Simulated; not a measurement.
# OsKNa2O2, a composed functional: a self-consistent calculation at fixed positions

Program: an electronic-structure code (development build), plane waves with its own PAW datasets. The cell is a known structure type with other elements put in, then strained and with its atoms displaced. It was generated, and needn't be a real material.

## Input

Lengths are in Å, energies in eV and positions fractional. Keys for the starting density, mixing and convergence are left out.

```yaml
crystal:
  lattice:
    - [-0.008887, 4.364772, -0.004823]
    - [4.299249, -0.008887, 0.006546]
    - [2.136942, 2.184012, -5.432825]
  atoms:
    - { symbol: Os, position: [0.024585, 0.968353, 0.015561], spin: 2.0 }
    - { symbol: K, position: [0.57502, 0.55632, 0.860977] }
    - { symbol: Na, position: [0.289981, 0.74147, 0.459082] }
    - { symbol: Na, position: [0.804841, 0.247664, 0.469902] }
    - { symbol: O, position: [0.846914, 0.82435, 0.335977] }
    - { symbol: O, position: [0.126526, 0.121627, 0.699913] }
kpoints:
  mp_grid: { grid: [5, 5, 4], shift: [0, 0, 0] }
magnetization:
  spin_polarized: true
scf:
  occupations: { method: fermi_dirac }
hamiltonian:
  pseudopotentials: { kind: paw }
  xc:
    exchange: pbe
    correlation: pbe
    exx: [{ coeff: 0.293, omega: 0.564 }, { coeff: 0.094 }]
basis:
  ecutwfc: 420
```

## Result

- Free energy: -17029.8805 eV per cell, -2838.3134 eV per atom (its zero depends on the PAW datasets)
- Energy extrapolated to zero smearing: -17029.8803 eV per cell
- Valence electrons: 55
- k-points at the start of the run: 51
- Spin: collinear
- Total spin moment of the cell: about 1.0 μB

Electrons near each atom are the smooth valence density's integral over a sphere (radii in Å: Os 1.40, K 1.40, Na 1.40, O 0.95). The spheres may overlap, only waves up to 11 Å⁻¹ are summed, and the values aren't ionic charges. The spin moments are the program's own, from other spheres that don't overlap.

| Atom | Electrons | Spin moment, μB |
|---|---|---|
| Os 1 | 15.89 | 0.38 |
| K 2 | 7.94 | 0.00 |
| Na 3 | 8.39 | 0.00 |
| Na 4 | 8.45 | 0.00 |
| O 5 | 5.88 | 0.10 |
| O 6 | 5.85 | 0.10 |

Long-wave Fourier components of the smooth valence density, as its integral over the cell times exp(-iG·r), in electrons:

| h k l | d, Å | Re | Im |
|---|---|---|---|
| 0 0 1 | 5.434 | -1.96 | 1.22 |
| 1 0 1 | 4.053 | 8.77 | -5.47 |
| 1 0 0 | 4.047 | 13.2 | 1.45 |
| 0 1 0 | 4.002 | 11.1 | 5.49 |
| 0 1 1 | 3.994 | 11.7 | -1.49 |
| 1 -1 0 | 3.069 | 10.0 | -0.15 |
| 1 1 1 | 3.057 | 9.62 | 1.57 |
| 1 0 2 | 2.791 | -0.47 | -6.04 |
| 1 0 -1 | 2.784 | -0.98 | 2.54 |
| 0 1 -1 | 2.774 | -1.85 | 4.56 |
| 0 1 2 | 2.766 | -1.97 | -4.62 |
| 0 0 2 | 2.717 | 13.8 | 9.60 |
| 1 -1 1 | 2.677 | 19.1 | -0.93 |
| 1 -1 -1 | 2.668 | 17.7 | -12.6 |

This state isn't known to be the ground state.
